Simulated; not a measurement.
# F4V2, PBEsol with spin-orbit coupling: a self-consistent calculation at fixed positions

Program: an electronic-structure code (development build), plane waves with its own PAW datasets. The cell is strained, with displaced atoms. It was generated, and needn't be a real material.

## Input

Lengths are in Å, energies in eV and positions fractional. Keys for the starting density, mixing and convergence are left out.

```yaml
crystal:
  lattice:
    - [4.713737, 0.048623, -0.044447]
    - [0.048623, 4.931618, -0.099888]
    - [-0.029937, -0.067279, 3.302508]
  atoms:
    - { symbol: F, position: [0.294908, 0.31057, 0.985183] }
    - { symbol: F, position: [0.182209, 0.826841, 0.487849] }
    - { symbol: F, position: [0.720648, 0.705345, 0.030263] }
    - { symbol: F, position: [0.824245, 0.207983, 0.492659] }
    - { symbol: V, position: [0.015002, 0.023658, 0.02721], spin: 2, spin_axis: [-0.00906, -0.02037, 0.99975] }
    - { symbol: V, position: [0.543124, 0.490153, 0.545156], spin: -2, spin_axis: [-0.00906, -0.02037, 0.99975] }
kpoints:
  mp_grid: { grid: [4, 4, 5], shift: [0.0, 0.0, 0.0] }
magnetization:
  noncollinear: true
  spin_orbit: true
scf:
  occupations: { method: fermi_dirac }
hamiltonian:
  pseudopotentials: { kind: paw_fr }
  xc: pbesol
basis:
  ecutwfc: 420
```

## Result

- Free energy: -8974.9194 eV per cell, -1495.8199 eV per atom (its zero depends on the PAW datasets)
- Energy extrapolated to zero smearing: -8974.9129 eV per cell
- Valence electrons: 54
- k-points at the start of the run: 80
- Spin: spinor wavefunctions
- Total spin moment of the cell: about (0.1, 3.5, 0.2) μB

Electrons near each atom are the smooth valence density's integral over a sphere (radii in Å: F 0.96, V 1.40). The spheres may overlap, only waves up to 11 Å⁻¹ are summed, and the values aren't ionic charges. The spin moments are the program's own, under a smooth weight round each atom that overlaps its neighbours', so an atom can show some of a neighbour's spin and they needn't add up to the total.

| Atom | Electrons | Spin moment (x, y, z), μB |
|---|---|---|
| F 1 | 6.72 | 0.00, 0.17, 0.03 |
| F 2 | 6.72 | 0.00, 0.13, 0.16 |
| F 3 | 6.71 | 0.00, 0.16, -0.05 |
| F 4 | 6.78 | 0.00, 0.24, 0.04 |
| V 5 | 12.47 | 0.00, 1.22, 2.01 |
| V 6 | 12.17 | 0.06, 1.57, -1.82 |

Long-wave Fourier components of the smooth valence density, as its integral over the cell times exp(-iG·r), in electrons:

| h k l | d, Å | Re | Im |
|---|---|---|---|
| 0 1 0 | 4.928 | 0.41 | -2.51 |
| 1 0 0 | 4.713 | 2.91 | 1.83 |
| 1 1 0 | 3.440 | 19.4 | -4.60 |
| 1 -1 0 | 3.373 | 21.1 | -3.17 |
| 0 0 1 | 3.300 | 0.16 | -0.28 |
| 0 1 -1 | 2.795 | 6.78 | 3.58 |
| 1 0 -1 | 2.726 | 7.58 | 1.07 |
| 0 1 1 | 2.692 | 9.44 | -3.81 |
| 1 0 1 | 2.681 | 8.53 | -6.22 |
| 0 2 0 | 2.464 | -0.34 | 1.07 |
| 1 1 -1 | 2.432 | -16.6 | 1.14 |
| 1 -1 1 | 2.377 | 16.6 | 3.81 |
| 2 0 0 | 2.356 | -1.31 | -3.88 |
| 1 -1 -1 | 2.342 | 15.4 | 2.52 |

This state isn't known to be the ground state.
